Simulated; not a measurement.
# O6Ge6Li, LDA: a self-consistent calculation at fixed positions

Program: an electronic-structure code (development build), plane waves with its own PAW datasets. The cell is a known structure type with other elements put in, at an estimated volume, with no exact symmetry. It was generated, and needn't be a real material.

## Input

Lengths are in Å, energies in eV and positions fractional. Keys for the starting density, mixing and convergence are left out.

```yaml
crystal:
  lattice:
    - [4.86501667, 0.00894765, -0.00230602]
    - [-2.42475994, 4.27489948, 0.02266081]
    - [-0.00353068, 0.03802447, 7.46142539]
  atoms:
    - { symbol: O, position: [0.480556, 0.980407, 0.277942] }
    - { symbol: O, position: [0.47156, 0.494891, 0.281322] }
    - { symbol: O, position: [0.982978, 0.455668, 0.237363] }
    - { symbol: O, position: [0.999924, 0.518081, 0.743841] }
    - { symbol: O, position: [0.503918, 0.458664, 0.750645] }
    - { symbol: O, position: [0.500973, 0.005495, 0.734592] }
    - { symbol: Ge, position: [0.985763, 0.006661, 0.360787] }
    - { symbol: Ge, position: [0.983463, 0.006447, 0.661377] }
    - { symbol: Ge, position: [0.344678, 0.650337, 0.479672] }
    - { symbol: Ge, position: [0.673651, 0.358157, 0.488664] }
    - { symbol: Li, position: [0.008042, 0.014098, 0.002048] }
    - { symbol: Ge, position: [0.319327, 0.644178, 0.005026] }
    - { symbol: Ge, position: [0.743954, 0.346474, 0.971034] }
kpoints:
  mp_grid: { grid: [4, 4, 3], shift: [0.5, 0.5, 0.0] }
magnetization:
  spin_polarized: false
scf:
  occupations: { method: fermi_dirac }
  lower_state_search: "off"
hamiltonian:
  pseudopotentials: { kind: paw }
  xc: lda
basis:
  ecutwfc: 420
```

## Result

- Free energy: -28811.6162 eV per cell, -2216.2782 eV per atom (its zero depends on the PAW datasets)
- Energy extrapolated to zero smearing: -28811.4775 eV per cell
- Valence electrons: 123
- k-points at the start of the run: 24
- Spin: not polarised

Electrons near each atom are the smooth valence density's integral over a sphere (radii in Å: O 0.95, Ge 1.40, Li 1.40). The spheres may overlap, only waves up to 11 Å⁻¹ are summed, and the values aren't ionic charges.

| Atom | Electrons |
|---|---|
| O 1 | 5.50 |
| O 2 | 5.60 |
| O 3 | 5.49 |
| O 4 | 5.53 |
| O 5 | 5.45 |
| O 6 | 5.44 |
| Ge 7 | 12.92 |
| Ge 8 | 12.87 |
| Ge 9 | 13.21 |
| Ge 10 | 12.93 |
| Li 11 | 2.75 |
| Ge 12 | 12.71 |
| Ge 13 | 12.99 |

Long-wave Fourier components of the smooth valence density, as its integral over the cell times exp(-iG·r), in electrons:

| h k l | d, Å | Re | Im |
|---|---|---|---|
| 0 0 1 | 7.461 | -15.0 | 0.58 |
| 0 1 0 | 4.279 | -12.4 | -3.02 |
| 1 0 0 | 4.236 | -2.35 | 2.95 |
| 1 -1 0 | 4.223 | -8.51 | 6.19 |
| 0 0 2 | 3.731 | 7.83 | 9.71 |
| 0 1 1 | 3.728 | -8.40 | 0.76 |
| 0 1 -1 | 3.696 | -13.0 | -1.65 |
| 1 0 1 | 3.690 | -5.95 | 1.01 |
| 1 -1 -1 | 3.684 | -20.8 | 1.30 |
| 1 0 -1 | 3.677 | 1.83 | -2.61 |
| 1 -1 1 | 3.666 | -10.1 | 1.39 |
| 0 1 2 | 2.826 | -15.6 | -1.10 |
| 1 0 2 | 2.805 | -12.0 | -3.29 |
| 1 -1 -2 | 2.804 | -14.6 | 3.78 |

This state isn't known to be the ground state.
